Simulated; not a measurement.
# O4Na2Cu2, PBE +U: a self-consistent calculation at fixed positions

Program: an electronic-structure code (development build), plane waves with its own PAW datasets. The cell matches entry 1527508 of the Crystallography Open Database, at 1.007 times its volume per atom.

## Input

Lengths are in Å, energies in eV and positions fractional. Keys for the starting density, mixing and convergence are left out.

```yaml
crystal:
  lattice:
    - [2.75433272, 0.0, 0.0]
    - [-4.13185991, 5.25820959, 0.0]
    - [-2.75729954, -0.06729472, 6.36834199]
  atoms:
    - { symbol: O, position: [0.805, 0.23, 0.46] }
    - { symbol: O, position: [0.805, 0.23, 0.96] }
    - { symbol: O, position: [0.195, 0.77, 0.04] }
    - { symbol: O, position: [0.195, 0.77, 0.54] }
    - { symbol: Na, position: [0.5, 0.5, 0.25] }
    - { symbol: Na, position: [0.5, 0.5, 0.75] }
    - { symbol: Cu, position: [0.0, 0.0, 0.0], spin: 1.0 }
    - { symbol: Cu, position: [0.0, 0.0, 0.5], spin: -1.0 }
kpoints:
  mp_grid: { grid: [9, 4, 3], shift: [0.0, 0.0, 0.5] }
magnetization:
  spin_polarized: true
scf:
  occupations: { method: fermi_dirac, width: 0.1161 }
hamiltonian:
  pseudopotentials: { kind: paw }
  xc: pbe
  hubbard:
    projectors: atomic
    sites: [{ species: Cu, l: d, u: 7.45, j: 0.65 }]
total_charge: -1
basis:
  ecutwfc: 420
```

## Result

- Free energy: -18480.5004 eV per cell, -2310.0626 eV per atom (its zero depends on the PAW datasets)
- Energy extrapolated to zero smearing: -18480.4599 eV per cell
- Valence electrons: 81
- k-points at the start of the run: 55
- Spin: collinear
- Total spin moment of the cell: about 0.0 μB

Electrons near each atom are the smooth valence density's integral over a sphere (radii in Å: O 0.95, Na 1.40, Cu 1.40). The spheres may overlap, only waves up to 11 Å⁻¹ are summed, and the values aren't ionic charges. The spin moments are the program's own, from other spheres that don't overlap.

| Atom | Electrons | Spin moment, μB |
|---|---|---|
| O 1 | 5.69 | -0.08 |
| O 2 | 5.69 | 0.08 |
| O 3 | 5.69 | 0.08 |
| O 4 | 5.69 | -0.08 |
| Na 5 | 8.53 | 0.00 |
| Na 6 | 8.53 | 0.00 |
| Cu 7 | 19.86 | 0.29 |
| Cu 8 | 19.86 | -0.29 |

Long-wave Fourier components of the smooth valence density, as its integral over the cell times exp(-iG·r), in electrons:

| h k l | d, Å | Re | Im |
|---|---|---|---|
| 0 1 0 | 5.258 | 21.2 | 0.00 |
| 0 0 2 | 3.184 | 32.3 | 0.00 |
| 0 1 -2 | 2.736 | 34.2 | 0.00 |
| 0 1 2 | 2.711 | 49.9 | 0.00 |
| 0 2 0 | 2.629 | 23.8 | 0.00 |
| 1 -1 -2 | 2.461 | 5.38 | 0.00 |
| 1 -2 0 | 2.460 | 5.38 | 0.00 |
| 1 -2 -2 | 2.456 | 24.6 | 0.00 |
| 1 -1 0 | 2.455 | 24.6 | 0.00 |
| 1 0 -2 | 2.055 | 43.8 | 0.00 |
| 1 -3 0 | 2.054 | 43.8 | 0.00 |
| 1 -3 -2 | 2.047 | 16.7 | 0.00 |
| 1 0 0 | 2.046 | 16.7 | 0.00 |
| 0 2 -2 | 2.038 | 0.49 | 0.00 |

This state isn't known to be the ground state.
